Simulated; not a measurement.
# In4Se2, PBE: a self-consistent calculation at fixed positions

Program: an electronic-structure code (development build), plane waves with its own PAW datasets. The cell is a known structure type with other elements put in, at an estimated volume. It was generated, and needn't be a real material.

## Input

Lengths are in Å, energies in eV and positions fractional. Keys for the starting density, mixing and convergence are left out.

```yaml
crystal:
  lattice:
    - [5.372146, 0.0, 0.0]
    - [-2.686073, 4.65242, 0.0]
    - [0.0, 0.0, 6.415967]
  atoms:
    - { symbol: In, position: [0.0, 0.0, 0.0] }
    - { symbol: In, position: [0.0, 0.0, 0.5] }
    - { symbol: In, position: [0.3333, 0.6667, 0.75] }
    - { symbol: In, position: [0.6666, 0.3333, 0.25] }
    - { symbol: Se, position: [0.3333, 0.6667, 0.25] }
    - { symbol: Se, position: [0.6666, 0.3333, 0.75] }
kpoints:
  mp_grid: { grid: [4, 4, 3], shift: [0.0, 0.0, 0.0] }
magnetization:
  spin_polarized: false
scf:
  occupations: { method: methfessel_paxton, width: 0.0314 }
  lower_state_search: "off"
hamiltonian:
  pseudopotentials: { kind: paw }
  xc: pbe
basis:
  ecutwfc: 420
```

## Result

- Free energy: -33330.6829 eV per cell, -5555.1138 eV per atom (its zero depends on the PAW datasets)
- Energy extrapolated to zero smearing: -33330.6830 eV per cell
- Valence electrons: 84
- k-points at the start of the run: 14
- Spin: not polarised

Electrons near each atom are the smooth valence density's integral over a sphere (radii in Å: In 1.40, Se 1.40). The spheres may overlap, only waves up to 11 Å⁻¹ are summed, and the values aren't ionic charges.

| Atom | Electrons |
|---|---|
| In 1 | 11.29 |
| In 2 | 11.29 |
| In 3 | 11.32 |
| In 4 | 11.32 |
| Se 5 | 14.84 |
| Se 6 | 14.84 |

Long-wave Fourier components of the smooth valence density, as its integral over the cell times exp(-iG·r), in electrons:

| h k l | d, Å | Re | Im |
|---|---|---|---|
| 0 1 0 | 4.652 | -3.45 | 0.00 |
| 1 0 0 | 4.652 | -3.46 | -0.01 |
| 1 -1 0 | 4.652 | -3.46 | -0.01 |
| 0 1 1 | 3.766 | 5.94 | 0.00 |
| 0 1 -1 | 3.766 | -5.94 | 0.00 |
| 1 0 1 | 3.766 | -5.94 | 0.00 |
| 1 0 -1 | 3.766 | 5.94 | 0.00 |
| 1 -1 1 | 3.766 | 5.94 | 0.00 |
| 1 -1 -1 | 3.766 | -5.94 | 0.00 |
| 0 0 2 | 3.208 | -22.8 | 0.00 |
| 1 1 0 | 2.686 | 47.3 | 0.01 |
| 1 -2 0 | 2.686 | 47.3 | 0.01 |
| 2 -1 0 | 2.686 | 47.3 | 0.02 |
| 0 1 2 | 2.641 | 29.9 | 0.00 |

This state isn't known to be the ground state.
